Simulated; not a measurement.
# V2O4, r2SCAN: a self-consistent calculation at fixed positions

Program: an electronic-structure code (development build), plane waves with its own PAW datasets. The cell is a known structure type with other elements put in, at an estimated volume. It was generated, and needn't be a real material.

## Input

Lengths are in Å, energies in eV and positions fractional. Keys for the starting density, mixing and convergence are left out.

```yaml
crystal:
  lattice:
    - [4.55281968, 0.0, 0.0]
    - [0.0, 4.55281968, 0.0]
    - [0.0, 0.0, 2.99280365]
  atoms:
    - { symbol: V, position: [0.0, 0.0, 0.0], spin: 1.0 }
    - { symbol: V, position: [0.5, 0.5, 0.5], spin: 1.0 }
    - { symbol: O, position: [0.304, 0.304, 0.0] }
    - { symbol: O, position: [0.696, 0.696, 0.0] }
    - { symbol: O, position: [0.804, 0.196, 0.5] }
    - { symbol: O, position: [0.196, 0.804, 0.5] }
kpoints:
  mp_grid: { grid: [4, 4, 6], shift: [0.5, 0.5, 0.5] }
magnetization:
  spin_polarized: true
scf:
  occupations: { method: fermi_dirac, width: 0.0482 }
hamiltonian:
  pseudopotentials: { kind: paw }
  xc: r2scan
basis:
  ecutwfc: 500
```

## Result

- Free energy: -8113.5347 eV per cell, -1352.2558 eV per atom (its zero depends on the PAW datasets)
- Energy extrapolated to zero smearing: -8113.5213 eV per cell
- Valence electrons: 50
- k-points at the start of the run: 9
- Spin: collinear
- Total spin moment of the cell: about 2.0 μB

Electrons near each atom are the smooth valence density's integral over a sphere (radii in Å: V 1.40, O 0.95). The spheres may overlap, only waves up to 11 Å⁻¹ are summed, and the values aren't ionic charges. The spin moments are the program's own, from other spheres that don't overlap.

| Atom | Electrons | Spin moment, μB |
|---|---|---|
| V 1 | 13.00 | 0.92 |
| V 2 | 13.00 | 0.92 |
| O 3 | 5.75 | -0.08 |
| O 4 | 5.75 | -0.08 |
| O 5 | 5.75 | -0.08 |
| O 6 | 5.75 | -0.08 |

Long-wave Fourier components of the smooth valence density, as its integral over the cell times exp(-iG·r), in electrons:

| h k l | d, Å | Re | Im |
|---|---|---|---|
| 1 1 0 | 3.219 | 19.1 | 0.00 |
| 1 -1 0 | 3.219 | 19.1 | 0.00 |
| 0 1 1 | 2.501 | 8.90 | 0.00 |
| 0 1 -1 | 2.501 | 8.90 | 0.00 |
| 1 0 1 | 2.501 | 8.90 | 0.00 |
| 1 0 -1 | 2.501 | 8.90 | 0.00 |
| 0 2 0 | 2.276 | 1.98 | 0.00 |
| 2 0 0 | 2.276 | 1.98 | 0.00 |
| 1 1 1 | 2.192 | -12.1 | 0.00 |
| 1 1 -1 | 2.192 | -12.1 | 0.00 |
| 1 -1 1 | 2.192 | 12.1 | 0.00 |
| 1 -1 -1 | 2.192 | 12.1 | 0.00 |
| 1 2 0 | 2.036 | 7.49 | 0.00 |
| 1 -2 0 | 2.036 | -7.49 | 0.00 |

This state isn't known to be the ground state.
